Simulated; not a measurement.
# Co4O4H4F4, PBE: a self-consistent calculation at fixed positions

Program: an electronic-structure code (development build), plane waves with its own PAW datasets. The cell is a known structure type with other elements put in, at an estimated volume. It was generated, and needn't be a real material.

## Input

Lengths are in Å, energies in eV and positions fractional. Keys for the starting density, mixing and convergence are left out.

```yaml
crystal:
  lattice:
    - [9.80112843, 0.0, 0.0]
    - [0.0, 2.97258674, 0.0]
    - [0.0, 0.0, 4.52423805]
  symmetry: { detect: false, time_reversal: true }
  atoms:
    - { symbol: Co, position: [0.1322, 0.75, 0.5109], spin: 3.0 }
    - { symbol: Co, position: [0.3678, 0.25, 0.0109], spin: 3.0 }
    - { symbol: Co, position: [0.6322, 0.75, 0.9891], spin: 3.0 }
    - { symbol: Co, position: [0.8678, 0.25, 0.4891], spin: -3.0 }
    - { symbol: O, position: [0.4517, 0.75, 0.7816] }
    - { symbol: O, position: [0.0483, 0.25, 0.2816] }
    - { symbol: O, position: [0.9517, 0.75, 0.7184] }
    - { symbol: O, position: [0.5483, 0.25, 0.2184] }
    - { symbol: H, position: [0.9247, 0.75, 0.916] }
    - { symbol: H, position: [0.5753, 0.25, 0.416] }
    - { symbol: H, position: [0.4247, 0.75, 0.584] }
    - { symbol: H, position: [0.0753, 0.25, 0.084] }
    - { symbol: F, position: [0.2047, 0.25, 0.7473] }
    - { symbol: F, position: [0.2953, 0.75, 0.2473] }
    - { symbol: F, position: [0.7047, 0.25, 0.7527] }
    - { symbol: F, position: [0.7953, 0.75, 0.2527] }
kpoints:
  mp_grid: { grid: [2, 6, 4], shift: [0.5, 0.0, 0.5] }
magnetization:
  spin_polarized: true
scf:
  occupations: { method: fermi_dirac }
  lower_state_search: standard
hamiltonian:
  pseudopotentials: { kind: paw }
  xc: pbe
basis:
  ecutwfc: 420
```

## Result

- Free energy: -26067.5016 eV per cell, -1629.2188 eV per atom (its zero depends on the PAW datasets)
- Energy extrapolated to zero smearing: -26067.2474 eV per cell
- Valence electrons: 124
- k-points at the start of the run: 24
- Spin: collinear
- Total spin moment of the cell: about 0.0 μB

Electrons near each atom are the smooth valence density's integral over a sphere (radii in Å: Co 1.39, O 0.95, H 0.66, F 0.96). The spheres may overlap, only waves up to 11 Å⁻¹ are summed, and the values aren't ionic charges. The spin moments are the program's own, from other spheres that don't overlap.

| Atom | Electrons | Spin moment, μB |
|---|---|---|
| Co 1 | 17.03 | -2.41 |
| Co 2 | 17.03 | 2.41 |
| Co 3 | 17.03 | 2.41 |
| Co 4 | 17.03 | -2.41 |
| O 5 | 5.96 | 0.07 |
| O 6 | 5.96 | -0.07 |
| O 7 | 5.96 | -0.07 |
| O 8 | 5.96 | 0.07 |
| H 9 | 1.15 | 0.00 |
| H 10 | 1.15 | 0.00 |
| H 11 | 1.15 | 0.00 |
| H 12 | 1.15 | 0.00 |
| F 13 | 6.78 | -0.04 |
| F 14 | 6.78 | 0.04 |
| F 15 | 6.78 | 0.04 |
| F 16 | 6.78 | -0.04 |

Long-wave Fourier components of the smooth valence density, as its integral over the cell times exp(-iG·r), in electrons:

| h k l | d, Å | Re | Im |
|---|---|---|---|
| 2 0 0 | 4.901 | -7.23 | 0.00 |
| 1 0 1 | 4.108 | -40.0 | 0.00 |
| 1 0 -1 | 4.108 | -40.0 | 0.00 |
| 2 0 1 | 3.324 | 4.20 | 0.00 |
| 2 0 -1 | 3.324 | -4.20 | 0.00 |
| 3 0 1 | 2.649 | 35.7 | 0.00 |
| 3 0 -1 | 2.649 | 35.7 | 0.00 |
| 2 1 0 | 2.542 | 24.4 | 0.00 |
| 2 -1 0 | 2.542 | -24.4 | 0.00 |
| 0 1 1 | 2.484 | 0.14 | 0.00 |
| 0 1 -1 | 2.484 | -0.14 | 0.00 |
| 4 0 0 | 2.450 | -31.1 | 0.00 |
| 1 1 1 | 2.408 | -31.9 | 0.00 |
| 1 1 -1 | 2.408 | -31.9 | 0.00 |

This state isn't known to be the ground state.
